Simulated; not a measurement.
# KF6RhRb2, PBE: a self-consistent calculation at fixed positions

Program: an electronic-structure code (development build), plane waves with its own PAW datasets. The cell is disordered. It was generated, and needn't be a real material.

## Input

Lengths are in Å, energies in eV and positions fractional. Keys for the starting density, mixing and convergence are left out.

```yaml
crystal:
  lattice:
    - [5.920081, -0.459657, 1.096328]
    - [-0.582786, 5.534689, 0.009304]
    - [-0.156522, -1.685705, 5.41454]
  atoms:
    - { symbol: K, position: [0.82819, 0.095811, 0.808786] }
    - { symbol: F, position: [0.334776, 0.013214, 0.650197] }
    - { symbol: F, position: [0.68958, 0.21394, 0.276552] }
    - { symbol: F, position: [0.430317, 0.86359, 0.365379] }
    - { symbol: F, position: [0.299982, 0.567778, 0.964538] }
    - { symbol: F, position: [0.529166, 0.792276, 0.605361] }
    - { symbol: F, position: [0.356979, 0.141373, 0.416707] }
    - { symbol: Rh, position: [0.351065, 0.218428, 0.033966] }
    - { symbol: Rb, position: [0.139229, 0.538758, 0.551774] }
    - { symbol: Rb, position: [0.823282, 0.719145, 0.184132] }
kpoints:
  mp_grid: { grid: [3, 4, 4], shift: [0.5, 0.0, 0.0] }
magnetization:
  spin_polarized: false
scf:
  occupations: { method: fermi_dirac, width: 0.0779 }
  lower_state_search: "off"
hamiltonian:
  pseudopotentials: { kind: paw }
  xc: pbe
basis:
  ecutwfc: 420
```

## Result

- Free energy: -19313.5029 eV per cell, -1931.3503 eV per atom (its zero depends on the PAW datasets)
- Energy extrapolated to zero smearing: -19313.4156 eV per cell
- Valence electrons: 86
- k-points at the start of the run: 26
- Spin: not polarised

Electrons near each atom are the smooth valence density's integral over a sphere (radii in Å: K 1.40, F 0.96, Rh 1.40, Rb 1.40). The spheres may overlap, only waves up to 11 Å⁻¹ are summed, and the values aren't ionic charges.

| Atom | Electrons |
|---|---|
| K 1 | 7.89 |
| F 2 | 6.73 |
| F 3 | 6.65 |
| F 4 | 6.71 |
| F 5 | 6.63 |
| F 6 | 6.70 |
| F 7 | 6.69 |
| Rh 8 | 15.82 |
| Rb 9 | 7.53 |
| Rb 10 | 7.48 |

Long-wave Fourier components of the smooth valence density, as its integral over the cell times exp(-iG·r), in electrons:

| h k l | d, Å | Re | Im |
|---|---|---|---|
| 1 0 0 | 5.896 | -22.3 | -17.1 |
| 0 0 1 | 5.385 | -0.49 | -4.39 |
| 0 1 0 | 5.274 | 12.8 | -8.15 |
| 0 1 -1 | 4.407 | -3.78 | -15.2 |
| 1 0 1 | 4.248 | 8.30 | 4.02 |
| 1 -1 0 | 4.229 | -6.30 | -0.86 |
| 1 -1 1 | 3.964 | 4.33 | -4.44 |
| 1 0 -1 | 3.751 | -1.51 | -5.52 |
| 1 1 0 | 3.688 | -17.5 | 5.85 |
| 0 1 1 | 3.345 | -11.2 | -9.70 |
| 1 1 -1 | 3.213 | 1.04 | 10.1 |
| 2 0 0 | 2.948 | -12.8 | 24.3 |
| 1 -1 -1 | 2.921 | 26.7 | -2.25 |
| 1 1 1 | 2.898 | 7.87 | 20.4 |

This state isn't known to be the ground state.
